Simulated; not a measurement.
# Ce2BaCuN5, r2SCAN: a self-consistent calculation at fixed positions

Program: an electronic-structure code (development build), plane waves with its own PAW datasets. The cell is a known structure type with other elements put in, at an estimated volume. It was generated, and needn't be a real material.

## Input

Lengths are in Å, energies in eV and positions fractional. Keys for the starting density, mixing and convergence are left out.

```yaml
crystal:
  lattice:
    - [0.0, 6.02270934, 0.0]
    - [3.93012676, 0.0, 0.0]
    - [1.96506338, 3.01135517, -5.92602467]
  atoms:
    - { symbol: Ce, position: [0.7022, 0.2022, 0.5956] }
    - { symbol: Ce, position: [0.2978, 0.7978, 0.4044] }
    - { symbol: Ba, position: [0.0, 0.0, 0.0] }
    - { symbol: Cu, position: [0.5, 0.5, 0.0] }
    - { symbol: "N", position: [0.1103, 0.3504, 0.2992] }
    - { symbol: "N", position: [0.5905, 0.3504, 0.2992] }
    - { symbol: "N", position: [0.8897, 0.6496, 0.7008] }
    - { symbol: "N", position: [0.4095, 0.6496, 0.7008] }
    - { symbol: "N", position: [0.5, 0.0, 0.0] }
kpoints:
  mp_grid: { grid: [4, 5, 3], shift: [0.5, 0.5, 0.0] }
magnetization:
  spin_polarized: true
scf:
  occupations: { method: fermi_dirac }
hamiltonian:
  pseudopotentials: { kind: paw }
  xc: r2scan
basis:
  ecutwfc: 500
```

## Result

- Free energy: -27704.6647 eV per cell, -3078.2961 eV per atom (its zero depends on the PAW datasets)
- Energy extrapolated to zero smearing: -27704.5701 eV per cell
- Valence electrons: 78
- k-points at the start of the run: 30
- Spin: collinear
- Total spin moment of the cell: about -1.3 μB

Electrons near each atom are the smooth valence density's integral over a sphere (radii in Å: Ce 1.40, Ba 1.40, Cu 1.40, N 1.02). The spheres may overlap, only waves up to 11 Å⁻¹ are summed, and the values aren't ionic charges. The spin moments are the program's own, from other spheres that don't overlap.

| Atom | Electrons | Spin moment, μB |
|---|---|---|
| Ce 1 | 9.41 | 0.00 |
| Ce 2 | 9.41 | 0.00 |
| Ba 3 | 7.38 | 0.00 |
| Cu 4 | 18.85 | -0.10 |
| N 5 | 4.68 | -0.20 |
| N 6 | 4.68 | -0.20 |
| N 7 | 4.68 | -0.20 |
| N 8 | 4.68 | -0.20 |
| N 9 | 4.79 | -0.32 |

Long-wave Fourier components of the smooth valence density, as its integral over the cell times exp(-iG·r), in electrons:

| h k l | d, Å | Re | Im |
|---|---|---|---|
| 0 0 1 | 5.926 | 8.75 | 0.00 |
| 1 0 0 | 5.369 | -20.6 | 0.00 |
| 1 0 1 | 5.369 | -20.6 | 0.00 |
| 0 1 0 | 3.730 | -12.7 | 0.00 |
| 0 1 1 | 3.730 | -12.7 | 0.00 |
| 1 0 -1 | 3.303 | -5.48 | 0.00 |
| 1 0 2 | 3.303 | -5.48 | 0.00 |
| 1 1 1 | 3.291 | 5.62 | 0.00 |
| 1 -1 0 | 3.291 | 5.62 | 0.00 |
| 2 0 1 | 3.011 | 16.6 | 0.00 |
| 0 0 2 | 2.963 | 13.2 | 0.00 |
| 1 1 0 | 2.877 | 20.7 | 0.00 |
| 1 1 2 | 2.877 | 20.7 | 0.00 |
| 1 -1 1 | 2.877 | 20.7 | 0.00 |

This state isn't known to be the ground state. An open f shell has many self-consistent states, and a run often ends in a higher one.
